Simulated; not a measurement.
# Rb4H4Si4, a composed functional: a self-consistent calculation at fixed positions

Program: an electronic-structure code (development build), plane waves with its own PAW datasets. The cell is a known structure type with other elements put in, at an estimated volume. It was generated, and needn't be a real material.

## Input

Lengths are in Å, energies in eV and positions fractional. Keys for the starting density, mixing and convergence are left out.

```yaml
crystal:
  lattice:
    - [6.374557, 0.0, 0.0]
    - [0.0, 4.256904, 0.0]
    - [-2.901239, 0.0, 7.817898]
  atoms:
    - { symbol: Rb, position: [0.764, 0.257, 0.059] }
    - { symbol: Rb, position: [0.736, 0.757, 0.441] }
    - { symbol: Rb, position: [0.236, 0.743, 0.941] }
    - { symbol: Rb, position: [0.264, 0.243, 0.559] }
    - { symbol: H, position: [0.306, 0.139, 0.237] }
    - { symbol: H, position: [0.194, 0.639, 0.263] }
    - { symbol: H, position: [0.694, 0.861, 0.763] }
    - { symbol: H, position: [0.806, 0.361, 0.737] }
    - { symbol: Si, position: [0.445, 0.264, 0.211] }
    - { symbol: Si, position: [0.055, 0.764, 0.289] }
    - { symbol: Si, position: [0.555, 0.736, 0.789] }
    - { symbol: Si, position: [0.945, 0.236, 0.711] }
kpoints:
  mp_grid: { grid: [3, 4, 3], shift: [0.0, 0.5, 0.0] }
magnetization:
  spin_polarized: false
scf:
  occupations: { method: gaussian, width: 0.0826 }
  lower_state_search: "off"
hamiltonian:
  pseudopotentials: { kind: paw }
  xc: { exchange: r2scan, correlation: pbe }
basis:
  ecutwfc: 500
```

## Result

- Free energy: -15707.5038 eV per cell, -1308.9586 eV per atom (its zero depends on the PAW datasets)
- Energy extrapolated to zero smearing: -15707.4895 eV per cell
- Valence electrons: 56
- k-points at the start of the run: 10
- Spin: not polarised

Electrons near each atom are the smooth valence density's integral over a sphere (radii in Å: Rb 1.40, H 0.66, Si 1.40). The spheres may overlap, only waves up to 11 Å⁻¹ are summed, and the values aren't ionic charges.

| Atom | Electrons |
|---|---|
| Rb 1 | 7.64 |
| Rb 2 | 7.64 |
| Rb 3 | 7.64 |
| Rb 4 | 7.64 |
| H 5 | 0.99 |
| H 6 | 0.99 |
| H 7 | 0.99 |
| H 8 | 0.99 |
| Si 9 | 3.78 |
| Si 10 | 3.78 |
| Si 11 | 3.78 |
| Si 12 | 3.78 |

Long-wave Fourier components of the smooth valence density, as its integral over the cell times exp(-iG·r), in electrons:

| h k l | d, Å | Re | Im |
|---|---|---|---|
| 1 0 -1 | 5.825 | -3.53 | 0.00 |
| 1 0 1 | 4.108 | 2.44 | 0.00 |
| 0 0 2 | 3.909 | 6.49 | 0.00 |
| 0 1 1 | 3.739 | -0.89 | 0.00 |
| 0 1 -1 | 3.739 | -0.89 | 0.00 |
| 1 1 0 | 3.467 | -0.09 | 0.00 |
| 1 -1 0 | 3.467 | -0.09 | 0.00 |
| 1 1 -1 | 3.437 | 11.2 | 0.00 |
| 1 -1 -1 | 3.437 | -11.2 | 0.00 |
| 2 0 0 | 2.988 | -15.2 | 0.00 |
| 1 1 1 | 2.956 | 18.7 | 0.00 |
| 1 -1 1 | 2.956 | -18.7 | 0.00 |
| 2 0 -2 | 2.913 | -15.8 | 0.00 |
| 1 1 -2 | 2.901 | 0.92 | 0.00 |

This state isn't known to be the ground state.
